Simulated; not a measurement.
# PrO2, a composed functional: a self-consistent calculation at fixed positions

Program: an electronic-structure code (development build), plane waves with its own PAW datasets. The system is an isolated atom, molecule or cluster in a periodic box.

## Input

Lengths are in Å, energies in eV and positions fractional. Keys for the starting density, mixing and convergence are left out.

```yaml
crystal:
  lattice:
    - [9.89915, 0.0, 0.0]
    - [0.0, 9.951235, 0.0]
    - [0.0, 0.0, 9.026176]
  atoms:
    - { symbol: Pr, position: [0.512015741, 0.467960358, 0.585517101], spin: 2 }
    - { symbol: O, position: [0.622069029, 0.375952862, 0.414482899] }
    - { symbol: O, position: [0.377930971, 0.624047138, 0.500089442] }
kpoints:
  mp_grid: { grid: [1, 1, 1], shift: [0.0, 0.0, 0.0] }
magnetization:
  spin_polarized: true
scf:
  occupations: { method: fermi_dirac, width: 0.0332 }
hamiltonian:
  pseudopotentials: { kind: paw }
  xc: { exchange: { rpbe: 0.23, rpw86: 0.77 }, correlation: pbesol }
basis:
  ecutwfc: 420
```

## Result

- Free energy: -8139.1343 eV per cell, -2713.0448 eV per atom (its zero depends on the PAW datasets)
- Energy extrapolated to zero smearing: -8139.1341 eV per cell
- Valence electrons: 25
- k-points at the start of the run: 1
- Spin: collinear
- Total spin moment of the cell: about 1.0 μB

Electrons near each atom are the smooth valence density's integral over a sphere (radii in Å: Pr 1.40, O 0.95). The spheres may overlap, only waves up to 11 Å⁻¹ are summed, and the values aren't ionic charges. The spin moments are the program's own, from other spheres that don't overlap.

| Atom | Electrons | Spin moment, μB |
|---|---|---|
| Pr 1 | 10.59 | 1.49 |
| O 2 | 5.46 | -0.26 |
| O 3 | 5.41 | -0.35 |

Long-wave Fourier components of the smooth valence density, as its integral over the cell times exp(-iG·r), in electrons:

| h k l | d, Å | Re | Im |
|---|---|---|---|
| 0 1 0 | 9.951 | -19.8 | -2.16 |
| 1 0 0 | 9.899 | -20.1 | 0.82 |
| 0 0 1 | 9.026 | -21.1 | 2.21 |
| 1 1 0 | 7.018 | 22.5 | 1.29 |
| 1 -1 0 | 7.018 | 10.0 | -2.74 |
| 0 1 1 | 6.686 | 15.3 | -1.65 |
| 0 1 -1 | 6.686 | 17.7 | 3.91 |
| 1 0 1 | 6.670 | 18.6 | -2.92 |
| 1 0 -1 | 6.670 | 15.0 | 2.76 |
| 1 1 1 | 5.540 | -19.6 | 0.81 |
| 1 1 -1 | 5.540 | -18.4 | -2.81 |
| 1 -1 1 | 5.540 | -9.71 | 5.83 |
| 1 -1 -1 | 5.540 | -6.22 | -3.10 |
| 0 2 0 | 4.976 | 8.39 | 3.49 |

This state isn't known to be the ground state.
